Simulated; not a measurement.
# Y4Ge4Mo2C2, PBE: a self-consistent calculation at fixed positions

Program: an electronic-structure code (development build), plane waves with its own PAW datasets. The cell is a crystal's, with a point defect. It was generated, and needn't be a real material.

## Input

Lengths are in Å, energies in eV and positions fractional. Keys for the starting density, mixing and convergence are left out.

```yaml
crystal:
  lattice:
    - [6.979211, -0.059781, -0.089326]
    - [-0.059781, 6.746991, 0.001546]
    - [-0.053913, 0.000933, 4.15352]
  atoms:
    - { symbol: "Y", position: [0.130266, 0.687624, 0.505183] }
    - { symbol: "Y", position: [0.323739, 0.167204, 0.463229] }
    - { symbol: "Y", position: [0.805684, 0.34409, 0.550162] }
    - { symbol: "Y", position: [0.680577, 0.839401, 0.446764] }
    - { symbol: Ge, position: [0.002361, 0.980005, 0.951792] }
    - { symbol: Mo, position: [0.50396, 0.474875, 0.98368], spin: 2.0 }
    - { symbol: Ge, position: [0.611438, 0.087498, 0.015172] }
    - { symbol: Mo, position: [0.86966, 0.632777, 0.997783], spin: -2.0 }
    - { symbol: Ge, position: [0.349903, 0.858415, 0.013374] }
    - { symbol: Ge, position: [0.140931, 0.403091, 0.017627] }
    - { symbol: C, position: [0.945663, 0.959573, 0.516414] }
    - { symbol: C, position: [0.508927, 0.494398, 0.509088] }
kpoints:
  mp_grid: { grid: [3, 3, 4], shift: [0.5, 0.0, 0.0] }
magnetization:
  spin_polarized: true
scf:
  occupations: { method: fermi_dirac, width: 0.0258 }
hamiltonian:
  pseudopotentials: { kind: paw }
  xc: pbe
total_charge: -2
basis:
  ecutwfc: 420
```

## Result

- Free energy: -42956.1046 eV per cell, -3579.6754 eV per atom (its zero depends on the PAW datasets)
- Energy extrapolated to zero smearing: -42956.0960 eV per cell
- Valence electrons: 138
- k-points at the start of the run: 19
- Spin: collinear, with every site's spin moment under 0.01 μB

Electrons near each atom are the smooth valence density's integral over a sphere (radii in Å: Y 1.40, Ge 1.40, Mo 1.40, C 1.06). The spheres may overlap, only waves up to 11 Å⁻¹ are summed, and the values aren't ionic charges.

| Atom | Electrons |
|---|---|
| Y 1 | 9.45 |
| Y 2 | 9.20 |
| Y 3 | 9.32 |
| Y 4 | 9.66 |
| Ge 5 | 13.60 |
| Mo 6 | 13.09 |
| Ge 7 | 13.50 |
| Mo 8 | 13.25 |
| Ge 9 | 13.42 |
| Ge 10 | 13.43 |
| C 11 | 4.06 |
| C 12 | 3.89 |

Long-wave Fourier components of the smooth valence density, as its integral over the cell times exp(-iG·r), in electrons:

| h k l | d, Å | Re | Im |
|---|---|---|---|
| 1 0 0 | 6.977 | 0.97 | 0.67 |
| 0 1 0 | 6.746 | 1.41 | 6.28 |
| 1 -1 0 | 4.893 | -1.08 | -6.44 |
| 1 1 0 | 4.808 | -2.40 | 9.22 |
| 0 0 1 | 4.152 | 30.6 | 0.13 |
| 1 0 -1 | 3.609 | 0.95 | -10.7 |
| 0 1 1 | 3.537 | 2.55 | 0.68 |
| 0 1 -1 | 3.536 | 0.47 | 3.25 |
| 1 0 1 | 3.529 | -3.52 | -0.01 |
| 2 0 0 | 3.488 | 7.15 | -3.07 |
| 0 2 0 | 3.373 | 16.4 | 10.3 |
| 1 -1 -1 | 3.195 | -5.94 | 0.73 |
| 1 1 -1 | 3.171 | -1.49 | -7.33 |
| 1 -1 1 | 3.138 | -0.20 | 5.62 |

This state isn't known to be the ground state.
